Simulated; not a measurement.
# SnSrMn2Se4, PBEsol with spin-orbit coupling: a self-consistent calculation at fixed positions

Program: an electronic-structure code (development build), plane waves with its own PAW datasets. The cell is a known structure type with other elements put in, at an estimated volume. It was generated, and needn't be a real material.

## Input

Lengths are in Å, energies in eV and positions fractional. Keys for the starting density, mixing and convergence are left out.

```yaml
crystal:
  lattice:
    - [-3.507789, 3.507789, 4.170998]
    - [3.507789, -3.507789, 4.170998]
    - [3.507789, 3.507789, -4.170998]
  atoms:
    - { symbol: Sn, position: [0.0, 0.0, 0.0] }
    - { symbol: Sr, position: [0.5, 0.5, 0.0] }
    - { symbol: Mn, position: [0.25, 0.75, 0.5] }
    - { symbol: Mn, position: [0.75, 0.25, 0.5] }
    - { symbol: Se, position: [0.03526, 0.03526, 0.4132] }
    - { symbol: Se, position: [0.96474, 0.37794, 0.0] }
    - { symbol: Se, position: [0.62206, 0.62206, 0.5868] }
    - { symbol: Se, position: [0.37794, 0.96474, 0.0] }
kpoints:
  mp_grid: { grid: [4, 4, 4], shift: [0.0, 0.0, 0.0] }
magnetization:
  noncollinear: true
  spin_orbit: true
scf:
  occupations: { method: fermi_dirac }
hamiltonian:
  pseudopotentials: { kind: paw_fr }
  xc: pbesol
basis:
  ecutwfc: 420
```

## Result

- Free energy: -38879.8932 eV per cell, -4859.9867 eV per atom (its zero depends on the PAW datasets)
- Energy extrapolated to zero smearing: -38879.6121 eV per cell
- Valence electrons: 118
- k-points at the start of the run: 13
- Spin: spinor wavefunctions, with every site's spin moment under 0.01 μB

Electrons near each atom are the smooth valence density's integral over a sphere (radii in Å: Sn 1.40, Sr 1.40, Mn 1.40, Se 1.40). The spheres may overlap, only waves up to 11 Å⁻¹ are summed, and the values aren't ionic charges.

| Atom | Electrons |
|---|---|
| Sn 1 | 12.45 |
| Sr 2 | 7.97 |
| Mn 3 | 14.15 |
| Mn 4 | 14.15 |
| Se 5 | 15.07 |
| Se 6 | 15.07 |
| Se 7 | 15.07 |
| Se 8 | 15.07 |

Long-wave Fourier components of the smooth valence density, as its integral over the cell times exp(-iG·r), in electrons:

| h k l | d, Å | Re | Im |
|---|---|---|---|
| 0 1 0 | 5.369 | 11.2 | 0.00 |
| 0 1 -1 | 5.369 | 11.2 | 0.00 |
| 1 0 0 | 5.369 | 11.2 | 0.00 |
| 1 0 -1 | 5.369 | 11.2 | 0.00 |
| 1 -1 0 | 4.961 | -3.81 | 0.00 |
| 0 0 1 | 4.961 | -3.81 | 0.00 |
| 1 1 -1 | 4.171 | -36.2 | 0.00 |
| 1 -1 -1 | 3.508 | -3.61 | 0.00 |
| 1 -1 1 | 3.508 | -3.61 | 0.00 |
| 0 2 -1 | 3.192 | 33.1 | 35.1 |
| 1 1 -2 | 3.192 | 33.1 | -35.1 |
| 2 0 -1 | 3.192 | 33.1 | 35.1 |
| 1 1 0 | 3.192 | 33.1 | -35.1 |
| 0 1 1 | 2.937 | -1.17 | -18.9 |

A later search on this cell and these settings reached a state 449 meV per atom lower, so the state above isn't the ground state.
